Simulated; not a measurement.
# B2C4N2, r2SCAN: a self-consistent calculation at fixed positions

Program: an electronic-structure code (development build), plane waves with its own PAW datasets. The cell is strained, with displaced atoms. It was generated, and needn't be a real material.

## Input

Lengths are in Å, energies in eV and positions fractional. Keys for the starting density, mixing and convergence are left out.

```yaml
crystal:
  lattice:
    - [2.502589, -0.026744, 0.006868]
    - [-0.052945, 4.960692, -0.032913]
    - [0.009746, -0.023589, 3.569959]
  atoms:
    - { symbol: B, position: [0.492366, 0.001943, 0.132592] }
    - { symbol: B, position: [0.5058, 0.499759, 0.123109] }
    - { symbol: C, position: [0.002978, 0.995454, 0.862414] }
    - { symbol: C, position: [0.99897, 0.498502, 0.871944] }
    - { symbol: C, position: [0.990845, 0.250945, 0.630814] }
    - { symbol: C, position: [0.991009, 0.748733, 0.630363] }
    - { symbol: "N", position: [0.500587, 0.254691, 0.384191] }
    - { symbol: "N", position: [0.503472, 0.752271, 0.376154] }
kpoints:
  mp_grid: { grid: [7, 4, 5], shift: [0.0, 0.5, 0.0] }
magnetization:
  spin_polarized: false
scf:
  occupations: { method: fermi_dirac, width: 0.0594 }
  lower_state_search: "off"
hamiltonian:
  pseudopotentials: { kind: paw }
  xc: r2scan
basis:
  ecutwfc: 500
```

## Result

- Free energy: -2090.2307 eV per cell, -261.2788 eV per atom (its zero depends on the PAW datasets)
- Energy extrapolated to zero smearing: -2090.2307 eV per cell
- Valence electrons: 32
- k-points at the start of the run: 70
- Spin: not polarised

Electrons near each atom are the smooth valence density's integral over a sphere (radii in Å: B 1.15, C 1.06, N 1.02). The spheres may overlap, only waves up to 11 Å⁻¹ are summed, and the values aren't ionic charges.

| Atom | Electrons |
|---|---|
| B 1 | 4.49 |
| B 2 | 4.58 |
| C 3 | 4.87 |
| C 4 | 4.92 |
| C 5 | 4.73 |
| C 6 | 4.72 |
| N 7 | 5.57 |
| N 8 | 5.56 |

Long-wave Fourier components of the smooth valence density, as the integral over the cell of the density times exp(-iG·r), in electrons:

| h k l | d, Å | Re | Im |
|---|---|---|---|
| 0 1 0 | 4.960 | -0.11 | 0.04 |
| 0 0 1 | 3.570 | -2.64 | 0.43 |
| 0 1 -1 | 2.916 | -0.19 | 0.07 |
| 0 1 1 | 2.879 | -0.02 | 0.18 |
| 1 0 0 | 2.502 | -0.24 | 0.24 |
| 0 2 0 | 2.480 | -2.94 | 0.37 |
| 1 -1 0 | 2.253 | 0.06 | -0.15 |
| 1 1 0 | 2.215 | -0.03 | -0.07 |
| 1 0 1 | 2.054 | 2.51 | 7.91 |
| 0 2 -1 | 2.049 | 7.86 | -2.45 |
| 1 0 -1 | 2.044 | 2.61 | -8.11 |
| 0 2 1 | 2.024 | 7.73 | 2.27 |
| 1 -1 -1 | 1.896 | -0.15 | 0.00 |
| 1 1 -1 | 1.883 | 0.06 | -0.17 |

This state isn't known to be the ground state.
